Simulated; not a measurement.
# Bi3Ba2, PBE0: a self-consistent calculation at fixed positions

Program: an electronic-structure code (development build), plane waves with its own PAW datasets. The cell is strained, with displaced atoms. It was generated, and needn't be a real material.

## Input

Lengths are in Å, energies in eV and positions fractional. Keys for the starting density, mixing and convergence are left out.

```yaml
crystal:
  lattice:
    - [-2.335611, 3.908863, 4.871165]
    - [4.677613, -0.003442, 0.00584]
    - [2.329904, 3.866181, -4.839759]
  atoms:
    - { symbol: Bi, position: [0.99397, 0.032824, 0.018952] }
    - { symbol: Bi, position: [0.689535, 0.480967, 0.714701] }
    - { symbol: Bi, position: [0.293037, 0.457624, 0.32355] }
    - { symbol: Ba, position: [0.70032, 0.243227, 0.260844] }
    - { symbol: Ba, position: [0.295731, 0.767611, 0.765018] }
kpoints:
  mp_grid: { grid: [2, 3, 2], shift: [0, 0, 0] }
magnetization:
  spin_polarized: false
scf:
  occupations: { method: fermi_dirac }
hamiltonian:
  pseudopotentials: { kind: paw }
  xc: pbe0
basis:
  ecutwfc: 420
```

## Result

The hybrid ran on the mesh above. Its free energy and density were then corrected to a 3×4×3 mesh, by adding the change that a PBE run showed between the two meshes.

- Free energy: -49101.9339 eV per cell, -9820.3868 eV per atom (its zero depends on the PAW datasets)
- Valence electrons: 65
- k-points at the start of the run: 8
- Spin: not polarised

Electrons near each atom are the smooth valence density's integral over a sphere (radii in Å: Bi 1.40, Ba 1.40). The spheres may overlap, only waves up to 11 Å⁻¹ are summed, and the values aren't ionic charges.

| Atom | Electrons |
|---|---|
| Bi 1 | 12.88 |
| Bi 2 | 12.97 |
| Bi 3 | 12.98 |
| Ba 4 | 7.39 |
| Ba 5 | 7.39 |

Long-wave Fourier components of the smooth valence density, as its integral over the cell times exp(-iG·r), in electrons:

| h k l | d, Å | Re | Im |
|---|---|---|---|
| 1 0 0 | 6.095 | 0.21 | -0.02 |
| 0 0 1 | 6.047 | 4.28 | -0.51 |
| 1 0 -1 | 4.858 | 21.9 | 4.66 |
| 0 1 0 | 4.219 | -9.61 | -6.27 |
| 1 -1 -1 | 4.210 | -9.02 | 4.43 |
| 1 -1 0 | 4.011 | 7.83 | 0.90 |
| 0 1 1 | 4.005 | 4.95 | -1.67 |
| 1 0 1 | 3.887 | 3.71 | -0.41 |
| 1 1 0 | 3.100 | 18.7 | -0.47 |
| 2 -1 -1 | 3.096 | 19.8 | 4.24 |
| 0 1 -1 | 3.090 | 21.4 | 1.68 |
| 1 -1 -2 | 3.081 | 18.5 | 5.64 |
| 2 0 0 | 3.047 | -10.6 | -0.92 |
| 0 0 2 | 3.023 | -11.1 | 2.22 |

This state isn't known to be the ground state.
